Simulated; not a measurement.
# Li2PbSiS4, PBE: a self-consistent calculation at fixed positions

Program: an electronic-structure code (development build), plane waves with its own PAW datasets. The cell is strained, with displaced atoms. It was generated, and needn't be a real material.

## Input

Lengths are in Å, energies in eV and positions fractional. Keys for the starting density, mixing and convergence are left out.

```yaml
crystal:
  lattice:
    - [-3.234247, 3.279292, 4.000763]
    - [3.329637, -3.260946, 4.065139]
    - [3.31512, 3.341819, -3.985433]
  atoms:
    - { symbol: Li, position: [0.750749, 0.260472, 0.501641], spin: 0.125 }
    - { symbol: Li, position: [0.250054, 0.75077, 0.502553], spin: 0.125 }
    - { symbol: Pb, position: [0.490549, 0.490832, 0.985673], spin: 0.125 }
    - { symbol: Si, position: [0.996014, 0.994922, 0.996728], spin: 0.125 }
    - { symbol: S, position: [0.334837, 0.349099, 0.374801], spin: 0.125 }
    - { symbol: S, position: [0.660285, 0.029239, 0.994206], spin: 0.125 }
    - { symbol: S, position: [0.9691, 0.969833, 0.614322], spin: 0.125 }
    - { symbol: S, position: [0.045187, 0.648459, 0.991716], spin: 0.125 }
kpoints:
  mp_grid: { grid: [4, 4, 4], shift: [0.0, 0.5, 0.5] }
magnetization:
  spin_polarized: true
scf:
  occupations: { method: fermi_dirac, width: 0.0291 }
hamiltonian:
  pseudopotentials: { kind: paw }
  xc: pbe
basis:
  ecutwfc: 420
total_charge: 1.0
```

## Result

- Free energy: -16571.1412 eV per cell, -2071.3926 eV per atom (its zero depends on the PAW datasets)
- Energy extrapolated to zero smearing: -16571.1342 eV per cell
- Valence electrons: 47
- k-points at the start of the run: 32
- Spin: collinear, with every site's spin moment under 0.01 μB

Electrons near each atom are the smooth valence density's integral over a sphere (radii in Å: Li 1.40, Pb 1.40, Si 1.40, S 1.32). The spheres may overlap, only waves up to 11 Å⁻¹ are summed, and the values aren't ionic charges.

| Atom | Electrons |
|---|---|
| Li 1 | 2.61 |
| Li 2 | 2.65 |
| Pb 3 | 11.66 |
| Si 4 | 3.79 |
| S 5 | 5.24 |
| S 6 | 5.33 |
| S 7 | 5.23 |
| S 8 | 5.25 |

Long-wave Fourier components of the smooth valence density, as its integral over the cell times exp(-iG·r), in electrons:

| h k l | d, Å | Re | Im |
|---|---|---|---|
| 0 1 0 | 5.188 | -4.86 | -0.56 |
| 1 0 0 | 5.127 | -4.18 | -1.04 |
| 0 1 -1 | 5.106 | -4.51 | 0.30 |
| 1 0 -1 | 5.068 | -4.68 | 0.32 |
| 0 0 1 | 4.747 | 10.4 | 1.21 |
| 1 -1 0 | 4.633 | 10.1 | 0.83 |
| 1 1 -1 | 4.032 | 1.39 | 0.69 |
| 1 -1 -1 | 3.321 | 4.01 | -0.03 |
| 1 -1 1 | 3.310 | 4.42 | 0.71 |
| 1 1 0 | 3.104 | 11.9 | 9.60 |
| 0 2 -1 | 3.062 | 11.5 | -8.47 |
| 1 1 -2 | 3.043 | 12.6 | 8.38 |
| 2 0 -1 | 3.021 | 11.1 | -8.52 |
| 0 1 1 | 2.832 | -7.62 | 4.05 |

This state isn't known to be the ground state.
